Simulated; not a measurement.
# O2Pa2Br6, PBE: a self-consistent calculation at fixed positions

Program: an electronic-structure code (development build), plane waves with its own PAW datasets. The cell matches entry 2106490 of the Crystallography Open Database, at 1.025 times its volume per atom.

## Input

Lengths are in Å, energies in eV and positions fractional. Keys for the starting density, mixing and convergence are left out.

```yaml
crystal:
  lattice:
    - [0.0, 3.903081, 0.0]
    - [8.525575, -1.951541, 0.0]
    - [3.778356, 0.0, -8.619608]
  atoms:
    - { symbol: O, position: [0.731, 0.462, 0.579] }
    - { symbol: O, position: [0.269, 0.538, 0.421] }
    - { symbol: Pa, position: [0.196, 0.392, 0.6849] }
    - { symbol: Pa, position: [0.804, 0.608, 0.3151] }
    - { symbol: Br, position: [0.33, 0.66, 0.7505] }
    - { symbol: Br, position: [0.67, 0.34, 0.2495] }
    - { symbol: Br, position: [0.6169, 0.2338, 0.9341] }
    - { symbol: Br, position: [0.3831, 0.7662, 0.0659] }
    - { symbol: Br, position: [0.0479, 0.0958, 0.6497] }
    - { symbol: Br, position: [0.9521, 0.9042, 0.3503] }
kpoints:
  mp_grid: { grid: [5, 3, 2], shift: [0.5, 0.5, 0.0] }
magnetization:
  spin_polarized: false
scf:
  occupations: { method: fermi_dirac, width: 0.0685 }
  lower_state_search: "off"
hamiltonian:
  pseudopotentials: { kind: paw }
  xc: pbe
basis:
  ecutwfc: 420
```

## Result

- Free energy: -45145.1279 eV per cell, -4514.5128 eV per atom (its zero depends on the PAW datasets)
- Energy extrapolated to zero smearing: -45145.1279 eV per cell
- Valence electrons: 80
- k-points at the start of the run: 16
- Spin: not polarised

Electrons near each atom are the smooth valence density's integral over a sphere (radii in Å: O 0.95, Pa 1.40, Br 1.40). The spheres may overlap, only waves up to 11 Å⁻¹ are summed, and the values aren't ionic charges.

| Atom | Electrons |
|---|---|
| O 1 | 5.81 |
| O 2 | 5.81 |
| Pa 3 | 9.86 |
| Pa 4 | 9.86 |
| Br 5 | 6.13 |
| Br 6 | 6.13 |
| Br 7 | 6.09 |
| Br 8 | 6.09 |
| Br 9 | 6.09 |
| Br 10 | 6.09 |

Long-wave Fourier components of the smooth valence density, as its integral over the cell times exp(-iG·r), in electrons:

| h k l | d, Å | Re | Im |
|---|---|---|---|
| 0 0 1 | 8.620 | -15.0 | 0.00 |
| 0 1 0 | 7.808 | -23.2 | 0.00 |
| 0 1 1 | 7.468 | 25.2 | 0.00 |
| 0 1 -1 | 4.892 | -0.65 | 0.00 |
| 0 1 2 | 4.643 | -1.36 | 0.00 |
| 0 0 2 | 4.310 | -10.4 | 0.00 |
| 0 2 1 | 4.256 | -18.9 | 0.00 |
| 0 2 0 | 3.904 | 3.31 | 0.00 |
| 1 0 0 | 3.787 | 0.99 | 0.00 |
| 1 -1 0 | 3.787 | 0.99 | 0.00 |
| 0 2 2 | 3.734 | 7.29 | 0.00 |
| 1 0 1 | 3.598 | 2.36 | 0.00 |
| 1 -1 -1 | 3.598 | 2.36 | 0.00 |
| 1 0 -1 | 3.349 | -19.9 | 0.00 |

This state isn't known to be the ground state.
